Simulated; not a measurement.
# W8B8, PBE: a self-consistent calculation at fixed positions

Program: an electronic-structure code (development build), plane waves with its own PAW datasets. The cell is a slab in vacuum. It was generated, and needn't be a real material.

## Input

Lengths are in Å, energies in eV and positions fractional. Keys for the starting density, mixing and convergence are left out.

```yaml
crystal:
  lattice:
    - [8.734922, 0.0, 0.0]
    - [0.538572, -3.086947, 0.0]
    - [0.0, 0.0, 15.644873]
  atoms:
    - { symbol: W, position: [0.640617, 0.174965, 0.08861] }
    - { symbol: W, position: [0.70128, 0.164517, 0.276503] }
    - { symbol: W, position: [0.113087, 0.463834, 0.037164] }
    - { symbol: W, position: [0.182689, 0.487316, 0.237145] }
    - { symbol: W, position: [0.949565, 0.064049, 0.15368] }
    - { symbol: W, position: [0.016075, 0.013035, 0.350535] }
    - { symbol: W, position: [0.391368, 0.747663, 0.016249] }
    - { symbol: W, position: [0.464232, 0.819654, 0.207245] }
    - { symbol: B, position: [0.333435, 0.337399, 0.111791] }
    - { symbol: B, position: [0.395522, 0.36452, 0.309437] }
    - { symbol: B, position: [0.80579, 0.633194, 0.068539] }
    - { symbol: B, position: [0.888492, 0.609936, 0.268266] }
    - { symbol: B, position: [0.240564, 0.879742, 0.122421] }
    - { symbol: B, position: [0.310762, 0.895901, 0.319539] }
    - { symbol: B, position: [0.786988, 0.630029, 0.17746] }
    - { symbol: B, position: [0.841177, 0.652384, 0.359171] }
kpoints:
  mp_grid: { grid: [2, 6, 1], shift: [0.0, 0.0, 0.0] }
magnetization:
  spin_polarized: false
scf:
  occupations: { method: fermi_dirac }
  lower_state_search: "off"
hamiltonian:
  pseudopotentials: { kind: paw }
  xc: pbe
basis:
  ecutwfc: 420
```

## Result

- Free energy: -84316.7814 eV per cell, -5269.7988 eV per atom (its zero depends on the PAW datasets)
- Energy extrapolated to zero smearing: -84316.6374 eV per cell
- Valence electrons: 136
- k-points at the start of the run: 8
- Spin: not polarised

Electrons near each atom are the smooth valence density's integral over a sphere (radii in Å: W 1.40, B 1.15). The spheres may overlap, only waves up to 11 Å⁻¹ are summed, and the values aren't ionic charges.

| Atom | Electrons |
|---|---|
| W 1 | 12.68 |
| W 2 | 12.71 |
| W 3 | 12.45 |
| W 4 | 12.87 |
| W 5 | 12.90 |
| W 6 | 12.61 |
| W 7 | 12.58 |
| W 8 | 12.80 |
| B 9 | 3.57 |
| B 10 | 3.23 |
| B 11 | 3.22 |
| B 12 | 3.88 |
| B 13 | 3.56 |
| B 14 | 3.24 |
| B 15 | 3.75 |
| B 16 | 3.44 |

Long-wave Fourier components of the smooth valence density, as its integral over the cell times exp(-iG·r), in electrons:

| h k l | d, Å | Re | Im |
|---|---|---|---|
| 0 0 1 | 15.645 | 44.3 | -92.3 |
| 1 0 0 | 8.605 | 6.15 | -6.09 |
| 0 0 2 | 7.822 | -20.4 | -26.0 |
| 1 0 1 | 7.540 | -7.58 | -15.3 |
| 1 0 -1 | 7.540 | -11.6 | -1.58 |
| 1 0 2 | 5.788 | -2.99 | 0.32 |
| 1 0 -2 | 5.788 | -3.90 | -17.0 |
| 0 0 3 | 5.215 | 15.1 | -2.48 |
| 1 0 3 | 4.460 | 6.51 | -14.6 |
| 1 0 -3 | 4.460 | 0.42 | -0.91 |
| 2 0 0 | 4.303 | 5.38 | -3.55 |
| 2 0 1 | 4.149 | -2.81 | -4.68 |
| 2 0 -1 | 4.149 | 3.18 | 0.33 |
| 0 0 4 | 3.911 | 9.76 | -19.0 |

This state isn't known to be the ground state.
